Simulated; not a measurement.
# Cd6Lu2, r2SCAN: a self-consistent calculation at fixed positions

Program: an electronic-structure code (development build), plane waves with its own PAW datasets. The cell is strained, with displaced atoms. It was generated, and needn't be a real material.

## Input

Lengths are in Å, energies in eV and positions fractional. Keys for the starting density, mixing and convergence are left out.

```yaml
crystal:
  lattice:
    - [3.620415, 5.333511, -0.00124]
    - [3.621911, -5.334526, 0.001615]
    - [-0.00025, 0.001295, -4.838277]
  atoms:
    - { symbol: Cd, position: [0.329454, 0.11843, 0.790018] }
    - { symbol: Cd, position: [0.697364, 0.889993, 0.268485] }
    - { symbol: Cd, position: [0.132704, 0.316546, 0.25369] }
    - { symbol: Cd, position: [0.885185, 0.686009, 0.787451] }
    - { symbol: Lu, position: [0.376032, 0.649554, 0.757616] }
    - { symbol: Lu, position: [0.635254, 0.36302, 0.268073] }
    - { symbol: Cd, position: [0.825122, 0.18182, 0.727836] }
    - { symbol: Cd, position: [0.166829, 0.816102, 0.242909] }
kpoints:
  mp_grid: { grid: [3, 3, 4], shift: [0.0, 0.0, 0.5] }
magnetization:
  spin_polarized: false
scf:
  occupations: { method: fermi_dirac }
  lower_state_search: "off"
hamiltonian:
  pseudopotentials: { kind: paw }
  xc: r2scan
basis:
  ecutwfc: 500
```

## Result

- Free energy: -79098.3024 eV per cell, -9887.2878 eV per atom (its zero depends on the PAW datasets)
- Energy extrapolated to zero smearing: -79098.2407 eV per cell
- Valence electrons: 170
- k-points at the start of the run: 18
- Spin: not polarised

Electrons near each atom are the smooth valence density's integral over a sphere (radii in Å: Cd 1.40, Lu 1.40). The spheres may overlap, only waves up to 11 Å⁻¹ are summed, and the values aren't ionic charges.

| Atom | Electrons |
|---|---|
| Cd 1 | 18.80 |
| Cd 2 | 18.80 |
| Cd 3 | 18.79 |
| Cd 4 | 18.81 |
| Lu 5 | 22.74 |
| Lu 6 | 22.76 |
| Cd 7 | 18.79 |
| Cd 8 | 18.80 |

Long-wave Fourier components of the smooth valence density, as its integral over the cell times exp(-iG·r), in electrons:

| h k l | d, Å | Re | Im |
|---|---|---|---|
| 0 1 0 | 5.993 | -0.36 | 0.59 |
| 1 0 0 | 5.991 | -2.44 | 1.30 |
| 1 -1 0 | 5.334 | -4.47 | -1.63 |
| 0 0 1 | 4.838 | 2.82 | -0.92 |
| 0 1 -1 | 3.765 | 10.5 | 4.03 |
| 1 0 1 | 3.764 | 8.55 | -10.2 |
| 0 1 1 | 3.764 | -9.61 | 5.69 |
| 1 0 -1 | 3.764 | -5.86 | -4.13 |
| 1 1 0 | 3.621 | 12.5 | 2.94 |
| 1 -1 1 | 3.585 | -2.76 | -11.8 |
| 1 -1 -1 | 3.583 | 7.40 | -4.32 |
| 1 -2 0 | 3.192 | -0.98 | 1.38 |
| 2 -1 0 | 3.192 | -1.05 | -0.84 |
| 0 2 0 | 2.996 | -40.4 | 0.49 |

This state isn't known to be the ground state.
